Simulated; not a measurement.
# P2Sr2Ag2, HSE06: a self-consistent calculation at fixed positions

Program: an electronic-structure code (development build), plane waves with its own PAW datasets. The cell is strained, with displaced atoms. It was generated, and needn't be a real material.

## Input

Lengths are in Å, energies in eV and positions fractional. Keys for the starting density, mixing and convergence are left out.

```yaml
crystal:
  lattice:
    - [4.393347, 0.006975, -0.098054]
    - [-2.190633, 3.84213, 0.104362]
    - [-0.183031, 0.119269, 8.501631]
  atoms:
    - { symbol: P, position: [0.321754, 0.684902, 0.270175] }
    - { symbol: P, position: [0.661293, 0.310664, 0.750385] }
    - { symbol: Sr, position: [0.997338, 0.987482, 0.019784] }
    - { symbol: Sr, position: [0.93829, 0.933687, 0.509209] }
    - { symbol: Ag, position: [0.304258, 0.637103, 0.757227] }
    - { symbol: Ag, position: [0.663861, 0.348157, 0.252382] }
kpoints:
  mp_grid: { grid: [3, 3, 1], shift: [0, 0, 0] }
magnetization:
  spin_polarized: false
scf:
  occupations: { method: fermi_dirac }
hamiltonian:
  pseudopotentials: { kind: paw }
  xc: hse06
basis:
  ecutwfc: 420
```

## Result

The hybrid ran on the mesh above. Its free energy and density were then corrected to a 5×5×2 mesh, by adding the change that a PBE run showed between the two meshes.

- Free energy: -23798.2510 eV per cell, -3966.3752 eV per atom (its zero depends on the PAW datasets)
- Valence electrons: 68
- k-points at the start of the run: 5
- Spin: not polarised

Electrons near each atom are the smooth valence density's integral over a sphere (radii in Å: P 1.39, Sr 1.40, Ag 1.40). The spheres may overlap, only waves up to 11 Å⁻¹ are summed, and the values aren't ionic charges.

| Atom | Electrons |
|---|---|
| P 1 | 4.54 |
| P 2 | 4.52 |
| Sr 3 | 8.00 |
| Sr 4 | 8.02 |
| Ag 5 | 18.21 |
| Ag 6 | 18.22 |

Long-wave Fourier components of the smooth valence density, as the integral over the cell of the density times exp(-iG·r), in electrons:

| h k l | d, Å | Re | Im |
|---|---|---|---|
| 0 0 1 | 8.493 | -0.08 | -0.53 |
| 0 0 2 | 4.246 | -24.2 | 0.32 |
| 0 1 0 | 3.844 | -8.90 | 2.03 |
| 1 0 0 | 3.819 | -3.80 | 0.94 |
| 1 -1 0 | 3.806 | -4.88 | -1.38 |
| 1 -1 -1 | 3.543 | 21.1 | 1.88 |
| 0 1 1 | 3.541 | -17.3 | -2.81 |
| 1 0 -1 | 3.515 | -20.3 | -4.38 |
| 0 1 -1 | 3.465 | 17.7 | -0.08 |
| 1 0 1 | 3.452 | 21.0 | -0.53 |
| 1 -1 1 | 3.407 | -21.0 | -1.20 |
| 1 -1 -2 | 2.911 | 22.9 | 2.95 |
| 0 1 2 | 2.891 | 24.0 | 0.24 |
| 1 0 -2 | 2.874 | 18.9 | 5.05 |

This state isn't known to be the ground state.
